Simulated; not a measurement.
# Zn2Pd2, r2SCAN0: a self-consistent calculation at fixed positions

Program: an electronic-structure code (development build), plane waves with its own PAW datasets. The cell matches entry 1538775 of the Crystallography Open Database, at 0.996 times its volume per atom.

## Input

Lengths are in Å, energies in eV and positions fractional. Keys for the starting density, mixing and convergence are left out.

```yaml
crystal:
  lattice:
    - [4.094394, 0.0, 0.0]
    - [0.0, 4.094394, 0.0]
    - [0.0, 0.0, 3.341425]
  atoms:
    - { symbol: Zn, position: [0.0, 0.5, 0.5] }
    - { symbol: Zn, position: [0.5, 0.0, 0.5] }
    - { symbol: Pd, position: [0.0, 0.0, 0.0] }
    - { symbol: Pd, position: [0.5, 0.5, 0.0] }
kpoints:
  mp_grid: { grid: [3, 3, 4], shift: [0, 0, 0] }
magnetization:
  spin_polarized: false
scf:
  occupations: { method: fermi_dirac }
hamiltonian:
  pseudopotentials: { kind: paw }
  xc: r2scan0
basis:
  ecutwfc: 500
```

## Result

The hybrid ran on the mesh above. Its free energy and density were then corrected to a 5×5×5 mesh, by adding the change that an r2SCAN run showed between the two meshes.

- Free energy: -20620.3640 eV per cell, -5155.0910 eV per atom (its zero depends on the PAW datasets)
- Valence electrons: 60
- k-points at the start of the run: 9
- Spin: not polarised

Electrons near each atom are the smooth valence density's integral over a sphere (radii in Å: Zn 1.40, Pd 1.40). The spheres may overlap, only waves up to 11 Å⁻¹ are summed, and the values aren't ionic charges.

| Atom | Electrons |
|---|---|
| Zn 1 | 11.40 |
| Zn 2 | 11.40 |
| Pd 3 | 17.50 |
| Pd 4 | 17.50 |

Long-wave Fourier components of the smooth valence density, as its integral over the cell times exp(-iG·r), in electrons:

| h k l | d, Å | Re | Im |
|---|---|---|---|
| 0 0 1 | 3.341 | 7.45 | 0.00 |
| 1 1 0 | 2.895 | 6.14 | 0.00 |
| 1 -1 0 | 2.895 | 6.14 | 0.00 |
| 1 1 1 | 2.188 | 30.6 | 0.00 |
| 1 1 -1 | 2.188 | 30.6 | 0.00 |
| 1 -1 1 | 2.188 | 30.6 | 0.00 |
| 1 -1 -1 | 2.188 | 30.6 | 0.00 |
| 0 2 0 | 2.047 | 28.5 | 0.00 |
| 2 0 0 | 2.047 | 28.5 | 0.00 |
| 0 2 1 | 1.746 | 0.33 | 0.00 |
| 0 2 -1 | 1.746 | 0.33 | 0.00 |
| 2 0 1 | 1.746 | 0.33 | 0.00 |
| 2 0 -1 | 1.746 | 0.33 | 0.00 |
| 0 0 2 | 1.671 | 21.7 | 0.00 |

This state isn't known to be the ground state.
